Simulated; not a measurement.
# Sr4Ru2O8, PBE: a self-consistent calculation at fixed positions

Program: an electronic-structure code (development build), plane waves with its own PAW datasets. The cell matches entry 2002465 of the Crystallography Open Database, at 1.011 times its volume per atom.

## Input

Lengths are in Å, energies in eV and positions fractional. Keys for the starting density, mixing and convergence are left out.

```yaml
crystal:
  lattice:
    - [0.0, 0.0, 12.74778727]
    - [-3.88495391, 3.88495391, 0.0]
    - [1.94247695, 1.94247695, -6.37389364]
  atoms:
    - { symbol: Sr, position: [0.3538, 0.0, 0.0] }
    - { symbol: Sr, position: [0.8538, 0.5, 0.0] }
    - { symbol: Sr, position: [0.1462, 0.5, 0.0] }
    - { symbol: Sr, position: [0.6462, 0.0, 0.0] }
    - { symbol: Ru, position: [0.0, 0.0, 0.0], spin: 2.0 }
    - { symbol: Ru, position: [0.5, 0.5, 0.0], spin: 2.0 }
    - { symbol: O, position: [0.25, 0.25, 0.5] }
    - { symbol: O, position: [0.75, 0.75, 0.5] }
    - { symbol: O, position: [0.25, 0.75, 0.5] }
    - { symbol: O, position: [0.75, 0.25, 0.5] }
    - { symbol: O, position: [0.163, 0.0, 0.0] }
    - { symbol: O, position: [0.663, 0.5, 0.0] }
    - { symbol: O, position: [0.337, 0.5, 0.0] }
    - { symbol: O, position: [0.837, 0.0, 0.0] }
kpoints:
  mp_grid: { grid: [4, 4, 7], shift: [0.5, 0.5, 0.5] }
magnetization:
  spin_polarized: true
scf:
  occupations: { method: fermi_dirac }
hamiltonian:
  pseudopotentials: { kind: paw }
  xc: pbe
basis:
  ecutwfc: 420
```

## Result

- Free energy: -30483.3497 eV per cell, -2177.3821 eV per atom (its zero depends on the PAW datasets)
- Energy extrapolated to zero smearing: -30483.2359 eV per cell
- Valence electrons: 120
- k-points at the start of the run: 28
- Spin: collinear
- Total spin moment of the cell: about 1.1 μB

Electrons near each atom are the smooth valence density's integral over a sphere (radii in Å: Sr 1.40, Ru 1.40, O 0.95). The spheres may overlap, only waves up to 11 Å⁻¹ are summed, and the values aren't ionic charges. The spin moments are the program's own, from other spheres that don't overlap.

| Atom | Electrons | Spin moment, μB |
|---|---|---|
| Sr 1 | 8.10 | 0.00 |
| Sr 2 | 8.10 | 0.00 |
| Sr 3 | 8.10 | 0.00 |
| Sr 4 | 8.10 | 0.00 |
| Ru 5 | 15.84 | 0.28 |
| Ru 6 | 15.84 | 0.28 |
| O 7 | 5.76 | 0.06 |
| O 8 | 5.76 | 0.06 |
| O 9 | 5.76 | 0.06 |
| O 10 | 5.76 | 0.06 |
| O 11 | 5.63 | 0.00 |
| O 12 | 5.63 | 0.00 |
| O 13 | 5.63 | 0.00 |
| O 14 | 5.63 | 0.00 |

Long-wave Fourier components of the smooth valence density, as its integral over the cell times exp(-iG·r), in electrons:

| h k l | d, Å | Re | Im |
|---|---|---|---|
| 2 0 -1 | 6.374 | 31.6 | 0.00 |
| 1 1 -1 | 3.716 | 18.7 | 0.00 |
| 1 1 0 | 3.716 | 18.7 | 0.00 |
| 1 -1 0 | 3.716 | 18.7 | 0.00 |
| 1 -1 -1 | 3.716 | 18.7 | 0.00 |
| 4 0 -2 | 3.187 | 10.3 | 0.00 |
| 3 1 -2 | 2.867 | 16.9 | 0.00 |
| 3 -1 -2 | 2.867 | 16.9 | 0.00 |
| 3 1 -1 | 2.867 | 16.9 | 0.00 |
| 3 -1 -1 | 2.867 | 16.9 | 0.00 |
| 0 2 0 | 2.747 | 34.3 | 0.00 |
| 0 0 1 | 2.747 | 34.3 | 0.00 |
| 2 2 -1 | 2.523 | -11.0 | 0.00 |
| 2 -2 -1 | 2.523 | -11.0 | 0.00 |

This state isn't known to be the ground state.
